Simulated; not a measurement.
# O4S2Sc4, PBE: a self-consistent calculation at fixed positions

Program: an electronic-structure code (development build), plane waves with its own PAW datasets. The cell matches entry 1537470 of the Crystallography Open Database, at 0.987 times its volume per atom.

## Input

Lengths are in Å, energies in eV and positions fractional. Keys for the starting density, mixing and convergence are left out.

```yaml
crystal:
  lattice:
    - [1.75209, 3.034706, 0.0]
    - [-1.75209, 3.034706, 0.0]
    - [0.0, 0.0, 12.464153]
  atoms:
    - { symbol: O, position: [0.3333, 0.3334, 0.0661] }
    - { symbol: O, position: [0.6666, 0.6667, 0.5661] }
    - { symbol: O, position: [0.3333, 0.3334, 0.4339] }
    - { symbol: O, position: [0.6667, 0.6667, 0.9339] }
    - { symbol: S, position: [0.0, 0.0, 0.25] }
    - { symbol: S, position: [0.0, 0.0, 0.75] }
    - { symbol: Sc, position: [0.3333, 0.3334, 0.89298] }
    - { symbol: Sc, position: [0.6666, 0.6667, 0.39298] }
    - { symbol: Sc, position: [0.3333, 0.3334, 0.60702] }
    - { symbol: Sc, position: [0.6667, 0.6667, 0.10702] }
kpoints:
  mp_grid: { grid: [6, 6, 2], shift: [0.0, 0.0, 0.0] }
magnetization:
  spin_polarized: false
scf:
  occupations: { method: fermi_dirac }
  lower_state_search: "off"
hamiltonian:
  pseudopotentials: { kind: paw }
  xc: pbe
basis:
  ecutwfc: 420
```

## Result

- Free energy: -12637.4995 eV per cell, -1263.7500 eV per atom (its zero depends on the PAW datasets)
- Energy extrapolated to zero smearing: -12637.4995 eV per cell
- Valence electrons: 80
- k-points at the start of the run: 26
- Spin: not polarised

Electrons near each atom are the smooth valence density's integral over a sphere (radii in Å: O 0.95, S 1.32, Sc 1.40). The spheres may overlap, only waves up to 11 Å⁻¹ are summed, and the values aren't ionic charges.

| Atom | Electrons |
|---|---|
| O 1 | 5.77 |
| O 2 | 5.77 |
| O 3 | 5.77 |
| O 4 | 5.77 |
| S 5 | 5.49 |
| S 6 | 5.49 |
| Sc 7 | 9.92 |
| Sc 8 | 9.92 |
| Sc 9 | 9.92 |
| Sc 10 | 9.92 |

Long-wave Fourier components of the smooth valence density, as its integral over the cell times exp(-iG·r), in electrons:

| h k l | d, Å | Re | Im |
|---|---|---|---|
| 0 0 2 | 6.232 | 13.5 | 0.00 |
| 0 0 4 | 3.116 | -19.3 | 0.00 |
| 0 1 0 | 3.035 | -16.5 | 0.01 |
| 1 0 0 | 3.035 | -16.5 | 0.00 |
| 1 1 0 | 3.035 | -16.5 | 0.00 |
| 0 1 1 | 2.949 | 7.11 | 0.00 |
| 0 1 -1 | 2.949 | -7.11 | 0.00 |
| 1 0 1 | 2.949 | 7.12 | 0.00 |
| 1 0 -1 | 2.949 | -7.11 | 0.00 |
| 1 1 1 | 2.949 | -7.12 | 0.00 |
| 1 1 -1 | 2.949 | 7.11 | 0.00 |
| 0 1 2 | 2.728 | -12.9 | 0.00 |
| 0 1 -2 | 2.728 | -12.9 | 0.00 |
| 1 1 2 | 2.728 | -12.9 | 0.00 |

This state isn't known to be the ground state.
